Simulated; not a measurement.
# Na2Tl, PBE: a self-consistent calculation at fixed positions

Program: an electronic-structure code (development build), plane waves with its own PAW datasets. The cell is a known structure type with other elements put in, then strained and with its atoms displaced. It was generated, and needn't be a real material.

## Input

Lengths are in Å, energies in eV and positions fractional. Keys for the starting density, mixing and convergence are left out.

```yaml
crystal:
  lattice:
    - [0.026876, 3.122709, 3.097481]
    - [3.163186, -0.010557, 3.134913]
    - [3.150755, 3.14771, 0.001874]
  atoms:
    - { symbol: Na, position: [0.239308, 0.240258, 0.265543] }
    - { symbol: Na, position: [0.758106, 0.746678, 0.739629] }
    - { symbol: Tl, position: [0.014913, 0.000831, 0.993755] }
kpoints:
  mp_grid: { grid: [5, 5, 5], shift: [0.5, 0.5, 0.5] }
magnetization:
  spin_polarized: false
scf:
  occupations: { method: fermi_dirac, width: 0.079 }
  lower_state_search: "off"
hamiltonian:
  pseudopotentials: { kind: paw }
  xc: pbe
basis:
  ecutwfc: 420
```

## Result

- Free energy: -14414.8191 eV per cell, -4804.9397 eV per atom (its zero depends on the PAW datasets)
- Energy extrapolated to zero smearing: -14414.8044 eV per cell
- Valence electrons: 31
- k-points at the start of the run: 63
- Spin: not polarised

Electrons near each atom are the smooth valence density's integral over a sphere (radii in Å: Na 1.40, Tl 1.40). The spheres may overlap, only waves up to 11 Å⁻¹ are summed, and the values aren't ionic charges.

| Atom | Electrons |
|---|---|
| Na 1 | 8.65 |
| Na 2 | 8.65 |
| Tl 3 | 11.53 |

Long-wave Fourier components of the smooth valence density, as its integral over the cell times exp(-iG·r), in electrons:

| h k l | d, Å | Re | Im |
|---|---|---|---|
| 0 1 0 | 3.641 | 8.54 | -0.04 |
| 1 1 1 | 3.624 | 8.22 | -0.50 |
| 0 0 1 | 3.622 | 7.05 | 0.35 |
| 1 0 0 | 3.583 | 8.94 | -0.76 |
| 0 1 1 | 3.143 | -6.24 | -0.09 |
| 1 0 1 | 3.140 | -6.27 | -0.28 |
| 1 1 0 | 3.115 | -6.26 | -1.37 |
| 1 1 2 | 2.227 | 15.9 | 0.10 |
| 1 2 1 | 2.227 | 15.9 | 0.55 |
| 0 1 -1 | 2.224 | 15.9 | 0.45 |
| 1 -1 0 | 2.216 | 15.9 | -0.78 |
| 2 1 1 | 2.199 | 15.7 | -0.22 |
| 1 0 -1 | 2.199 | 15.6 | -0.32 |
| 1 2 2 | 1.901 | 2.71 | -0.12 |

This state isn't known to be the ground state.
